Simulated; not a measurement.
# BaCe2TiO5, PBE +U: a self-consistent calculation at fixed positions

Program: an electronic-structure code (development build), plane waves with its own PAW datasets. The cell is a known structure type with other elements put in, at an estimated volume. It was generated, and needn't be a real material.

## Input

Lengths are in Å, energies in eV and positions fractional. Keys for the starting density, mixing and convergence are left out.

```yaml
crystal:
  lattice:
    - [0.0, 6.0700055, 0.0]
    - [3.92814533, 0.0, 0.0]
    - [1.96407267, 3.03500275, -6.00741243]
  atoms:
    - { symbol: Ba, position: [0.0, 0.0, 0.0] }
    - { symbol: Ce, position: [0.7038, 0.2038, 0.5924] }
    - { symbol: Ce, position: [0.2962, 0.7962, 0.4076] }
    - { symbol: Ti, position: [0.5, 0.5, 0.0] }
    - { symbol: O, position: [0.5, 0.0, 0.0] }
    - { symbol: O, position: [0.107, 0.348, 0.304] }
    - { symbol: O, position: [0.589, 0.348, 0.304] }
    - { symbol: O, position: [0.893, 0.652, 0.696] }
    - { symbol: O, position: [0.411, 0.652, 0.696] }
kpoints:
  mp_grid: { grid: [4, 5, 3], shift: [0.0, 0.5, 0.0] }
magnetization:
  spin_polarized: true
scf:
  occupations: { method: fermi_dirac }
hamiltonian:
  pseudopotentials: { kind: paw }
  xc: pbe
  hubbard:
    projectors: all-electron-ortho-atomic
    sites:
      - { species: Ce, l: f, u: 8.02, j: 0.65 }
      - { species: Ti, l: d, u: 6.19, j: 0.43 }
total_charge: -1
basis:
  ecutwfc: 420
```

## Result

- Free energy: -24432.4927 eV per cell, -2714.7214 eV per atom (its zero depends on the PAW datasets)
- Energy extrapolated to zero smearing: -24432.4642 eV per cell
- Valence electrons: 77
- k-points at the start of the run: 31
- Spin: collinear
- Total spin moment of the cell: about 0.6 μB

Electrons near each atom are the smooth valence density's integral over a sphere (radii in Å: Ba 1.40, Ce 1.40, Ti 1.40, O 0.95). The spheres may overlap, only waves up to 11 Å⁻¹ are summed, and the values aren't ionic charges. The spin moments are the program's own, from other spheres that don't overlap.

| Atom | Electrons | Spin moment, μB |
|---|---|---|
| Ba 1 | 7.45 | 0.06 |
| Ce 2 | 9.49 | 0.94 |
| Ce 3 | 9.49 | 0.94 |
| Ti 4 | 11.37 | -1.19 |
| O 5 | 5.85 | -0.02 |
| O 6 | 5.68 | 0.00 |
| O 7 | 5.68 | 0.00 |
| O 8 | 5.68 | 0.00 |
| O 9 | 5.68 | 0.00 |

Long-wave Fourier components of the smooth valence density, as its integral over the cell times exp(-iG·r), in electrons:

| h k l | d, Å | Re | Im |
|---|---|---|---|
| 0 0 1 | 6.007 | 0.39 | 0.00 |
| 1 0 0 | 5.418 | -14.4 | 0.00 |
| 1 0 1 | 5.418 | -14.4 | 0.00 |
| 0 1 0 | 3.734 | -6.84 | 0.00 |
| 0 1 1 | 3.734 | -6.84 | 0.00 |
| 1 0 2 | 3.343 | 0.76 | 0.00 |
| 1 0 -1 | 3.343 | 0.76 | 0.00 |
| 1 1 1 | 3.298 | -2.61 | 0.00 |
| 1 -1 0 | 3.298 | -2.61 | 0.00 |
| 2 0 1 | 3.035 | 6.91 | 0.00 |
| 0 0 2 | 3.004 | 4.74 | 0.00 |
| 1 1 2 | 2.891 | 12.8 | 0.00 |
| 1 1 0 | 2.891 | 12.8 | 0.00 |
| 1 -1 1 | 2.891 | 12.8 | 0.00 |

This state isn't known to be the ground state. An open f shell has many self-consistent states, and a run often ends in a higher one.
